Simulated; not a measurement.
# O6Ba2MoMn, PBE: a self-consistent calculation at fixed positions

Program: an electronic-structure code (development build), plane waves with its own PAW datasets. The cell is strained, with displaced atoms. It was generated, and needn't be a real material.

## Input

Lengths are in Å, energies in eV and positions fractional. Keys for the starting density, mixing and convergence are left out.

```yaml
crystal:
  lattice:
    - [-0.011509, 4.121108, 4.128176]
    - [4.101053, -0.006256, 4.122923]
    - [4.082094, 4.096895, 0.012704]
  atoms:
    - { symbol: O, position: [0.743715, 0.24055, 0.2588] }
    - { symbol: O, position: [0.252564, 0.702674, 0.29854] }
    - { symbol: O, position: [0.254481, 0.74562, 0.76427] }
    - { symbol: O, position: [0.763678, 0.309431, 0.699845] }
    - { symbol: O, position: [0.271026, 0.241155, 0.738372] }
    - { symbol: O, position: [0.712339, 0.717513, 0.258303] }
    - { symbol: Ba, position: [0.254608, 0.256718, 0.212556] }
    - { symbol: Ba, position: [0.717099, 0.760331, 0.750477] }
    - { symbol: Mo, position: [0.477028, 0.497354, 0.508588] }
    - { symbol: Mn, position: [0.987319, 0.992272, 0.030925] }
kpoints:
  mp_grid: { grid: [4, 4, 4], shift: [0.5, 0.0, 0.0] }
magnetization:
  spin_polarized: false
scf:
  occupations: { method: fermi_dirac }
  lower_state_search: "off"
hamiltonian:
  pseudopotentials: { kind: paw }
  xc: pbe
basis:
  ecutwfc: 420
```

## Result

- Free energy: -24164.6180 eV per cell, -2416.4618 eV per atom (its zero depends on the PAW datasets)
- Energy extrapolated to zero smearing: -24164.5179 eV per cell
- Valence electrons: 85
- k-points at the start of the run: 32
- Spin: not polarised

Electrons near each atom are the smooth valence density's integral over a sphere (radii in Å: O 0.95, Ba 1.40, Mo 1.40, Mn 1.40). The spheres may overlap, only waves up to 11 Å⁻¹ are summed, and the values aren't ionic charges.

| Atom | Electrons |
|---|---|
| O 1 | 5.66 |
| O 2 | 5.76 |
| O 3 | 5.64 |
| O 4 | 5.64 |
| O 5 | 5.69 |
| O 6 | 5.70 |
| Ba 7 | 7.39 |
| Ba 8 | 7.41 |
| Mo 9 | 13.70 |
| Mn 10 | 14.40 |

Long-wave Fourier components of the smooth valence density, as its integral over the cell times exp(-iG·r), in electrons:

| h k l | d, Å | Re | Im |
|---|---|---|---|
| 1 0 0 | 4.761 | -1.26 | -0.67 |
| 0 1 0 | 4.753 | -1.96 | 0.43 |
| 1 1 1 | 4.743 | 1.30 | -2.37 |
| 0 0 1 | 4.724 | -0.45 | -1.65 |
| 1 1 0 | 4.119 | 20.9 | 0.50 |
| 1 0 1 | 4.112 | 21.7 | -2.31 |
| 0 1 1 | 4.097 | 21.1 | -1.36 |
| 2 1 1 | 2.917 | 15.6 | 2.54 |
| 1 -1 0 | 2.913 | 15.2 | 1.95 |
| 1 2 1 | 2.908 | 15.0 | -2.54 |
| 0 1 -1 | 2.904 | 16.5 | 2.17 |
| 1 0 -1 | 2.902 | 14.0 | 2.49 |
| 1 1 2 | 2.892 | 14.4 | 2.73 |
| 2 0 1 | 2.487 | 2.56 | -2.03 |

This state isn't known to be the ground state.
